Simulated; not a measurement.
# Eu2S2Ag2, r2SCAN +U: a self-consistent calculation at fixed positions

Program: an electronic-structure code (development build), plane waves with its own PAW datasets. The cell is a known structure type with other elements put in, at an estimated volume. It was generated, and needn't be a real material.

## Input

Lengths are in Å, energies in eV and positions fractional. Keys for the starting density, mixing and convergence are left out.

```yaml
crystal:
  lattice:
    - [4.21611192, 0.0, 0.0]
    - [-2.10805596, 3.65126199, 0.0]
    - [0.0, -2.43417199, 10.08516681]
  atoms:
    - { symbol: Eu, position: [0.3815, 0.763, 0.1445], spin: 7.0 }
    - { symbol: Eu, position: [0.6185, 0.237, 0.8555], spin: -7.0 }
    - { symbol: S, position: [0.3017, 0.6034, 0.9051], spin: 0.0 }
    - { symbol: S, position: [0.6983, 0.3966, 0.0949], spin: 0.0 }
    - { symbol: Ag, position: [0.1159, 0.2318, 0.3477], spin: 0.0 }
    - { symbol: Ag, position: [0.8841, 0.7682, 0.6523], spin: 0.0 }
kpoints:
  mp_grid: { grid: [5, 5, 2], shift: [0.0, 0.0, 0.0] }
magnetization:
  spin_polarized: true
scf:
  occupations: { method: fermi_dirac }
hamiltonian:
  pseudopotentials: { kind: paw }
  xc: r2scan
  hubbard:
    projectors: all-electron-ortho-atomic
    sites: [{ species: Eu, l: f, u_eff: 2.87 }]
basis:
  ecutwfc: 500
```

## Result

- Free energy: -34581.0424 eV per cell, -5763.5071 eV per atom (its zero depends on the PAW datasets)
- Energy extrapolated to zero smearing: -34580.9778 eV per cell
- Valence electrons: 84
- k-points at the start of the run: 18
- Spin: collinear
- Total spin moment of the cell: about 0.0 μB

Electrons near each atom are the smooth valence density's integral over a sphere (radii in Å: Eu 1.40, S 1.32, Ag 1.40). The spheres may overlap, only waves up to 11 Å⁻¹ are summed, and the values aren't ionic charges. The spin moments are the program's own, from other spheres that don't overlap.

| Atom | Electrons | Spin moment, μB |
|---|---|---|
| Eu 1 | 15.20 | 6.37 |
| Eu 2 | 15.20 | -6.37 |
| S 3 | 5.81 | 0.04 |
| S 4 | 5.81 | -0.04 |
| Ag 5 | 17.91 | -0.01 |
| Ag 6 | 17.91 | 0.01 |

Long-wave Fourier components of the smooth valence density, as its integral over the cell times exp(-iG·r), in electrons:

| h k l | d, Å | Re | Im |
|---|---|---|---|
| 0 0 1 | 10.085 | 7.90 | 0.00 |
| 0 0 2 | 5.043 | -14.0 | 0.00 |
| 1 0 0 | 3.625 | 2.47 | 0.00 |
| 1 -1 0 | 3.625 | 2.47 | 0.00 |
| 0 1 -1 | 3.625 | 2.47 | 0.00 |
| 1 0 -1 | 3.549 | -0.53 | 0.00 |
| 1 -1 1 | 3.549 | -0.53 | 0.00 |
| 0 1 0 | 3.549 | -0.53 | 0.00 |
| 0 0 3 | 3.362 | 5.37 | 0.00 |
| 1 0 1 | 3.288 | -45.2 | 0.00 |
| 1 -1 -1 | 3.288 | -45.2 | 0.00 |
| 0 1 -2 | 3.288 | -45.2 | 0.00 |
| 1 0 -2 | 3.126 | -12.0 | 0.00 |
| 1 -1 2 | 3.126 | -12.0 | 0.00 |

This state isn't known to be the ground state.
